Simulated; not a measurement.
# Si3Ag3Gd3, PBE: a self-consistent calculation at fixed positions

Program: an electronic-structure code (development build), plane waves with its own PAW datasets. The cell is a known structure type with other elements put in, then strained and with its atoms displaced. It was generated, and needn't be a real material.

## Input

Lengths are in Å, energies in eV and positions fractional. Keys for the starting density, mixing and convergence are left out.

```yaml
crystal:
  lattice:
    - [3.308945, 6.096741, 0.10161]
    - [-3.547759, 6.234621, -0.079078]
    - [0.1067, 0.007682, 4.386492]
  atoms:
    - { symbol: Si, position: [0.01104, 0.997921, 0.017098] }
    - { symbol: Ag, position: [0.251627, 0.745995, 0.507905] }
    - { symbol: Ag, position: [0.746654, 0.019827, 0.508206] }
    - { symbol: Ag, position: [0.992656, 0.237052, 0.499317] }
    - { symbol: Gd, position: [0.610425, 0.410488, 0.989513] }
    - { symbol: Gd, position: [0.417602, 0.98822, 0.015848] }
    - { symbol: Gd, position: [0.0068, 0.583312, 0.998096] }
    - { symbol: Si, position: [0.34666, 0.33329, 0.485314] }
    - { symbol: Si, position: [0.65813, 0.689715, 0.503751] }
kpoints:
  mp_grid: { grid: [3, 3, 4], shift: [0.5, 0.5, 0.5] }
magnetization:
  spin_polarized: false
scf:
  occupations: { method: fermi_dirac }
  lower_state_search: "off"
hamiltonian:
  pseudopotentials: { kind: paw }
  xc: pbe
basis:
  ecutwfc: 420
```

## Result

- Free energy: -52658.9880 eV per cell, -5850.9987 eV per atom (its zero depends on the PAW datasets)
- Energy extrapolated to zero smearing: -52657.7215 eV per cell
- Valence electrons: 123
- k-points at the start of the run: 18
- Spin: not polarised

Electrons near each atom are the smooth valence density's integral over a sphere (radii in Å: Si 1.40, Ag 1.40, Gd 1.40). The spheres may overlap, only waves up to 11 Å⁻¹ are summed, and the values aren't ionic charges.

| Atom | Electrons |
|---|---|
| Si 1 | 3.33 |
| Ag 2 | 18.17 |
| Ag 3 | 18.19 |
| Ag 4 | 18.14 |
| Gd 5 | 15.88 |
| Gd 6 | 15.90 |
| Gd 7 | 15.85 |
| Si 8 | 3.32 |
| Si 9 | 3.33 |

Long-wave Fourier components of the smooth valence density, as its integral over the cell times exp(-iG·r), in electrons:

| h k l | d, Å | Re | Im |
|---|---|---|---|
| 1 1 0 | 6.162 | 10.4 | -1.97 |
| 0 1 0 | 6.088 | 7.24 | -1.21 |
| 1 0 0 | 5.887 | 6.24 | 2.18 |
| 0 0 1 | 4.382 | -8.17 | 0.81 |
| 0 1 -1 | 3.631 | -20.0 | 3.57 |
| 1 0 1 | 3.595 | -19.1 | 0.83 |
| 1 2 0 | 3.586 | -21.0 | 1.12 |
| 1 1 1 | 3.580 | -23.4 | 0.03 |
| 1 1 -1 | 3.563 | -20.9 | -4.54 |
| 0 1 1 | 3.487 | -20.5 | 0.72 |
| 2 1 0 | 3.462 | -19.0 | -0.97 |
| 1 0 -1 | 3.440 | -16.3 | 0.06 |
| 1 -1 0 | 3.423 | -28.0 | 6.44 |
| 2 2 0 | 3.081 | 6.73 | -2.71 |

This state isn't known to be the ground state.
